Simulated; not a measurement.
# TaS2, PBE: a self-consistent calculation at fixed positions

Program: an electronic-structure code (development build), plane waves with its own PAW datasets. The cell is strained, with displaced atoms. It was generated, and needn't be a real material.

## Input

Lengths are in Å, energies in eV and positions fractional. Keys for the starting density, mixing and convergence are left out.

```yaml
crystal:
  lattice:
    - [3.396708, 0.020276, 0.006723]
    - [-1.680795, 2.961814, 0.007018]
    - [0.011761, 0.020966, 6.05633]
  atoms:
    - { symbol: Ta, position: [0.050965, 0.972778, 0.034871] }
    - { symbol: S, position: [0.406713, 0.770062, 0.241371] }
    - { symbol: S, position: [0.648113, 0.335443, 0.771532] }
kpoints:
  mp_grid: { grid: [6, 6, 3], shift: [0.0, 0.0, 0.0] }
magnetization:
  spin_polarized: false
scf:
  occupations: { method: fermi_dirac, width: 0.0351 }
  lower_state_search: "off"
hamiltonian:
  pseudopotentials: { kind: paw }
  xc: pbe
basis:
  ecutwfc: 420
```

## Result

- Free energy: -11738.0318 eV per cell, -3912.6773 eV per atom (its zero depends on the PAW datasets)
- Energy extrapolated to zero smearing: -11738.0279 eV per cell
- Valence electrons: 25
- k-points at the start of the run: 56
- Spin: not polarised

Electrons near each atom are the smooth valence density's integral over a sphere (radii in Å: Ta 1.40, S 1.32). The spheres may overlap, only waves up to 11 Å⁻¹ are summed, and the values aren't ionic charges.

| Atom | Electrons |
|---|---|
| Ta 1 | 11.67 |
| S 2 | 5.86 |
| S 3 | 5.41 |

Long-wave Fourier components of the smooth valence density, as its integral over the cell times exp(-iG·r), in electrons:

| h k l | d, Å | Re | Im |
|---|---|---|---|
| 0 0 1 | 6.056 | 11.3 | -2.31 |
| 0 0 2 | 3.028 | 0.79 | -2.43 |
| 0 1 0 | 2.972 | 5.42 | 1.49 |
| 1 0 0 | 2.964 | 2.42 | -1.41 |
| 1 -1 0 | 2.934 | 2.98 | -3.49 |
| 0 1 1 | 2.675 | 9.44 | -1.72 |
| 1 0 1 | 2.670 | 1.67 | -2.26 |
| 0 1 -1 | 2.661 | 1.23 | 3.40 |
| 1 0 -1 | 2.655 | 8.03 | -0.94 |
| 1 -1 -1 | 2.640 | 1.72 | -2.32 |
| 1 -1 1 | 2.640 | 7.36 | -3.24 |
| 0 1 2 | 2.128 | 4.63 | -1.51 |
| 1 0 2 | 2.126 | 3.95 | -2.93 |
| 0 1 -2 | 2.114 | 3.00 | 2.21 |

This state isn't known to be the ground state.
